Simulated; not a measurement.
# Ga2H2O8, r2SCAN: a self-consistent calculation at fixed positions

Program: an electronic-structure code (development build), plane waves with its own PAW datasets. The cell is a known structure type with other elements put in, then strained and with its atoms displaced. It was generated, and needn't be a real material.

## Input

Lengths are in Å, energies in eV and positions fractional. Keys for the starting density, mixing and convergence are left out.

```yaml
crystal:
  lattice:
    - [0.064017, 5.378343, -0.019908]
    - [4.898276, -2.628692, 0.069768]
    - [1.707529, 0.03723, -4.240622]
  atoms:
    - { symbol: Ga, position: [0.485032, 0.482648, 0.011098] }
    - { symbol: Ga, position: [0.99374, 0.490716, 0.526468] }
    - { symbol: H, position: [0.174946, 0.006024, 0.762699] }
    - { symbol: H, position: [0.816055, 0.000826, 0.214045] }
    - { symbol: O, position: [0.181263, 0.19343, 0.974456] }
    - { symbol: O, position: [0.009156, 0.831648, 0.54295] }
    - { symbol: O, position: [0.820238, 0.817518, 0.045684] }
    - { symbol: O, position: [0.015249, 0.186013, 0.448225] }
    - { symbol: O, position: [0.487922, 0.243325, 0.49192] }
    - { symbol: O, position: [0.233243, 0.75997, 0.989556] }
    - { symbol: O, position: [0.527611, 0.774254, 0.485374] }
    - { symbol: O, position: [0.75193, 0.241923, 0.029982] }
kpoints:
  mp_grid: { grid: [4, 4, 4], shift: [0.0, 0.0, 0.0] }
magnetization:
  spin_polarized: false
scf:
  occupations: { method: fermi_dirac }
  lower_state_search: "off"
hamiltonian:
  pseudopotentials: { kind: paw }
  xc: r2scan
basis:
  ecutwfc: 500
```

## Result

- Free energy: -12132.0444 eV per cell, -1011.0037 eV per atom (its zero depends on the PAW datasets)
- Energy extrapolated to zero smearing: -12131.8300 eV per cell
- Valence electrons: 76
- k-points at the start of the run: 36
- Spin: not polarised

Electrons near each atom are the smooth valence density's integral over a sphere (radii in Å: Ga 1.40, H 0.66, O 0.95). The spheres may overlap, only waves up to 11 Å⁻¹ are summed, and the values aren't ionic charges.

| Atom | Electrons |
|---|---|
| Ga 1 | 12.44 |
| Ga 2 | 12.09 |
| H 3 | 0.41 |
| H 4 | 0.45 |
| O 5 | 5.55 |
| O 6 | 5.43 |
| O 7 | 5.43 |
| O 8 | 5.42 |
| O 9 | 5.31 |
| O 10 | 5.29 |
| O 11 | 5.27 |
| O 12 | 5.34 |

Long-wave Fourier components of the smooth valence density, as its integral over the cell times exp(-iG·r), in electrons:

| h k l | d, Å | Re | Im |
|---|---|---|---|
| 1 0 0 | 4.681 | 5.65 | -0.87 |
| 1 -1 0 | 4.602 | 5.72 | -0.28 |
| 0 1 0 | 4.595 | -9.51 | -2.31 |
| 0 0 1 | 4.261 | 0.52 | -1.26 |
| 0 1 1 | 3.909 | -2.39 | -1.84 |
| 1 0 1 | 3.502 | -10.2 | 1.30 |
| 1 -1 -1 | 3.440 | 11.0 | 2.10 |
| 1 0 -1 | 2.888 | -16.3 | -3.32 |
| 1 -1 1 | 2.885 | 16.5 | -2.44 |
| 1 1 1 | 2.695 | 17.7 | 1.31 |
| 2 -1 0 | 2.688 | -12.5 | -1.25 |
| 1 1 0 | 2.684 | 4.15 | 1.18 |
| 0 1 -1 | 2.678 | 0.63 | 0.64 |
| 1 -2 0 | 2.639 | 4.61 | 0.86 |

This state isn't known to be the ground state.
